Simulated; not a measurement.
# RbO, r2SCAN: a self-consistent calculation at fixed positions

Program: an electronic-structure code (development build), plane waves with its own PAW datasets. The cell is a crystal's, with a point defect. It was generated, and needn't be a real material.

## Input

Lengths are in Å, energies in eV and positions fractional. Keys for the starting density, mixing and convergence are left out.

```yaml
crystal:
  lattice:
    - [-0.016392, 3.304022, 3.314334]
    - [3.404427, -0.029959, 3.327901]
    - [3.403357, 3.31652, -0.02889]
  atoms:
    - { symbol: Rb, position: [0.728874, 0.729975, 0.748955] }
    - { symbol: O, position: [0.988023, 0.993397, 0.987703] }
kpoints:
  mp_grid: { grid: [5, 5, 5], shift: [0.0, 0.0, 0.0] }
magnetization:
  spin_polarized: false
scf:
  occupations: { method: fermi_dirac }
  lower_state_search: "off"
hamiltonian:
  pseudopotentials: { kind: paw }
  xc: r2scan
basis:
  ecutwfc: 500
```

## Result

- Free energy: -3844.5095 eV per cell, -1922.2548 eV per atom (its zero depends on the PAW datasets)
- Energy extrapolated to zero smearing: -3844.3873 eV per cell
- Valence electrons: 15
- k-points at the start of the run: 63
- Spin: not polarised

Electrons near each atom are the smooth valence density's integral over a sphere (radii in Å: Rb 1.40, O 0.95). The spheres may overlap, only waves up to 11 Å⁻¹ are summed, and the values aren't ionic charges.

| Atom | Electrons |
|---|---|
| Rb 1 | 7.46 |
| O 2 | 5.35 |

Long-wave Fourier components of the smooth valence density, as the integral over the cell of the density times exp(-iG·r), in electrons:

| h k l | d, Å | Re | Im |
|---|---|---|---|
| 0 1 0 | 3.894 | 4.55 | 5.66 |
| 0 0 1 | 3.892 | 5.18 | 5.89 |
| 1 0 0 | 3.872 | 4.49 | 5.80 |
| 1 1 1 | 3.847 | 6.53 | -4.24 |
| 0 1 1 | 3.412 | -0.01 | -0.07 |
| 1 1 0 | 3.335 | 0.15 | -0.66 |
| 1 0 1 | 3.325 | 0.02 | 0.07 |
| 1 0 -1 | 2.391 | 6.49 | 0.35 |
| 1 -1 0 | 2.388 | 6.50 | 0.14 |
| 1 2 1 | 2.380 | 6.16 | 1.94 |
| 1 1 2 | 2.375 | 6.21 | 1.73 |
| 0 1 -1 | 2.370 | 6.41 | 0.21 |
| 2 1 1 | 2.340 | 5.96 | 2.01 |
| 1 -1 -1 | 2.051 | 2.99 | -2.13 |

This state isn't known to be the ground state.
